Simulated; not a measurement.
# S4CdAl2, a composed functional: a self-consistent calculation at fixed positions

Program: an electronic-structure code (development build), plane waves with its own PAW datasets. The cell is strained, with displaced atoms. It was generated, and needn't be a real material.

## Input

Lengths are in Å, energies in eV and positions fractional. Keys for the starting density, mixing and convergence are left out.

```yaml
crystal:
  lattice:
    - [0.039308, 5.43073, 0.016946]
    - [5.37491, 0.039308, -0.019331]
    - [2.725036, 2.719303, -5.029251]
  atoms:
    - { symbol: S, position: [0.371624, 0.37663, 0.731838] }
    - { symbol: S, position: [0.633554, 0.128441, 0.249023] }
    - { symbol: S, position: [0.901999, 0.894411, 0.729448] }
    - { symbol: S, position: [0.088623, 0.609965, 0.272332] }
    - { symbol: Cd, position: [0.486873, 0.512126, 0.007367] }
    - { symbol: Al, position: [0.745823, 0.254342, 0.504384] }
    - { symbol: Al, position: [0.022588, 0.980205, 0.987412] }
kpoints:
  mp_grid: { grid: [2, 2, 2], shift: [0, 0, 0] }
magnetization:
  spin_polarized: false
scf:
  occupations: { method: gaussian, width: 0.0437 }
hamiltonian:
  pseudopotentials: { kind: paw }
  xc: { preset: r2scan0, exx: 0.178 }
basis:
  ecutwfc: 500
```

## Result

The hybrid ran on the mesh above. Its free energy and density were then corrected to a 4×4×4 mesh, by adding the change that an r2SCAN run showed between the two meshes.

- Free energy: -12978.6941 eV per cell, -1854.0992 eV per atom (its zero depends on the PAW datasets)
- Valence electrons: 50
- k-points at the start of the run: 8
- Spin: not polarised

Electrons near each atom are the smooth valence density's integral over a sphere (radii in Å: S 1.32, Cd 1.40, Al 1.40). The spheres may overlap, only waves up to 11 Å⁻¹ are summed, and the values aren't ionic charges.

| Atom | Electrons |
|---|---|
| S 1 | 5.53 |
| S 2 | 5.51 |
| S 3 | 5.55 |
| S 4 | 5.68 |
| Cd 5 | 19.04 |
| Al 6 | 2.64 |
| Al 7 | 2.44 |

Long-wave Fourier components of the smooth valence density, as its integral over the cell times exp(-iG·r), in electrons:

| h k l | d, Å | Re | Im |
|---|---|---|---|
| 0 0 1 | 5.028 | 15.2 | -0.69 |
| 1 0 0 | 4.791 | -14.0 | 0.17 |
| 1 0 1 | 4.766 | -14.3 | -1.87 |
| 0 1 1 | 4.754 | -14.7 | 3.89 |
| 0 1 0 | 4.726 | -15.3 | -0.72 |
| 1 1 1 | 3.848 | 15.2 | 0.03 |
| 1 -1 0 | 3.792 | 15.0 | 1.67 |
| 1 1 2 | 3.057 | 15.0 | -12.2 |
| 1 1 0 | 3.055 | 14.6 | 10.9 |
| 1 -1 -1 | 3.042 | 14.2 | -8.27 |
| 1 -1 1 | 3.014 | 13.8 | 12.3 |
| 1 0 -1 | 2.860 | -13.8 | -1.62 |
| 0 1 2 | 2.853 | -13.0 | 1.94 |
| 1 0 2 | 2.844 | -13.0 | 0.58 |

This state isn't known to be the ground state.
